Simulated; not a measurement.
# S6O2N4, BLYP: a self-consistent calculation at fixed positions

Program: an electronic-structure code (development build), plane waves with its own PAW datasets. The cell is a known structure type with other elements put in, at an estimated volume, with no exact symmetry. It was generated, and needn't be a real material.

## Input

Lengths are in Å, energies in eV and positions fractional. Keys for the starting density, mixing and convergence are left out.

```yaml
crystal:
  lattice:
    - [3.72157763, 4.56896116, 0.00473779]
    - [3.74099285, -4.58498431, 0.16942191]
    - [2.87421128, 0.10665178, -6.50798514]
  atoms:
    - { symbol: S, position: [0.442632, 0.267071, 0.796328] }
    - { symbol: S, position: [0.277507, 0.434057, 0.279901] }
    - { symbol: O, position: [0.212023, 0.171215, 0.986973] }
    - { symbol: O, position: [0.18649, 0.228689, 0.489405] }
    - { symbol: S, position: [0.448369, 0.970472, 0.667032] }
    - { symbol: S, position: [0.967442, 0.439173, 0.176276] }
    - { symbol: "N", position: [0.600078, 0.840658, 0.812279] }
    - { symbol: "N", position: [0.857503, 0.626499, 0.293665] }
    - { symbol: S, position: [0.746887, 0.978513, 0.910144] }
    - { symbol: S, position: [0.984996, 0.745574, 0.401369] }
    - { symbol: "N", position: [0.683176, 0.24565, 0.875824] }
    - { symbol: "N", position: [0.248507, 0.669534, 0.360934] }
kpoints:
  mp_grid: { grid: [4, 3, 3], shift: [0.0, 0.5, 0.5] }
magnetization:
  spin_polarized: false
scf:
  occupations: { method: fermi_dirac }
  lower_state_search: "off"
hamiltonian:
  pseudopotentials: { kind: paw }
  xc: blyp
basis:
  ecutwfc: 420
```

## Result

- Free energy: -8110.8075 eV per cell, -675.9006 eV per atom (its zero depends on the PAW datasets)
- Energy extrapolated to zero smearing: -8110.8075 eV per cell
- Valence electrons: 68
- k-points at the start of the run: 19
- Spin: not polarised

Electrons near each atom are the smooth valence density's integral over a sphere (radii in Å: S 1.32, O 0.95, N 1.02). The spheres may overlap, only waves up to 11 Å⁻¹ are summed, and the values aren't ionic charges.

| Atom | Electrons |
|---|---|
| S 1 | 6.64 |
| S 2 | 6.55 |
| O 3 | 5.78 |
| O 4 | 5.72 |
| S 5 | 5.61 |
| S 6 | 5.73 |
| N 7 | 5.32 |
| N 8 | 5.51 |
| S 9 | 6.51 |
| S 10 | 6.82 |
| N 11 | 5.09 |
| N 12 | 5.15 |

Long-wave Fourier components of the smooth valence density, as its integral over the cell times exp(-iG·r), in electrons:

| h k l | d, Å | Re | Im |
|---|---|---|---|
| 0 0 1 | 6.570 | 1.18 | -0.84 |
| 0 1 0 | 5.555 | 0.54 | -6.06 |
| 1 0 0 | 5.461 | 0.40 | -6.42 |
| 1 0 1 | 5.087 | -12.6 | -9.89 |
| 0 1 1 | 5.010 | 13.2 | 10.4 |
| 1 -1 0 | 4.575 | 0.05 | 0.39 |
| 1 -1 1 | 3.818 | -1.80 | 2.02 |
| 0 1 -1 | 3.745 | -2.26 | -23.9 |
| 1 -1 -1 | 3.694 | 1.80 | 2.38 |
| 1 1 1 | 3.689 | 1.88 | -0.74 |
| 1 0 -1 | 3.657 | 2.54 | 24.3 |
| 1 1 0 | 3.448 | -15.5 | 4.40 |
| 1 0 2 | 3.332 | 3.27 | -8.00 |
| 0 0 2 | 3.285 | -2.88 | 15.7 |

This state isn't known to be the ground state.
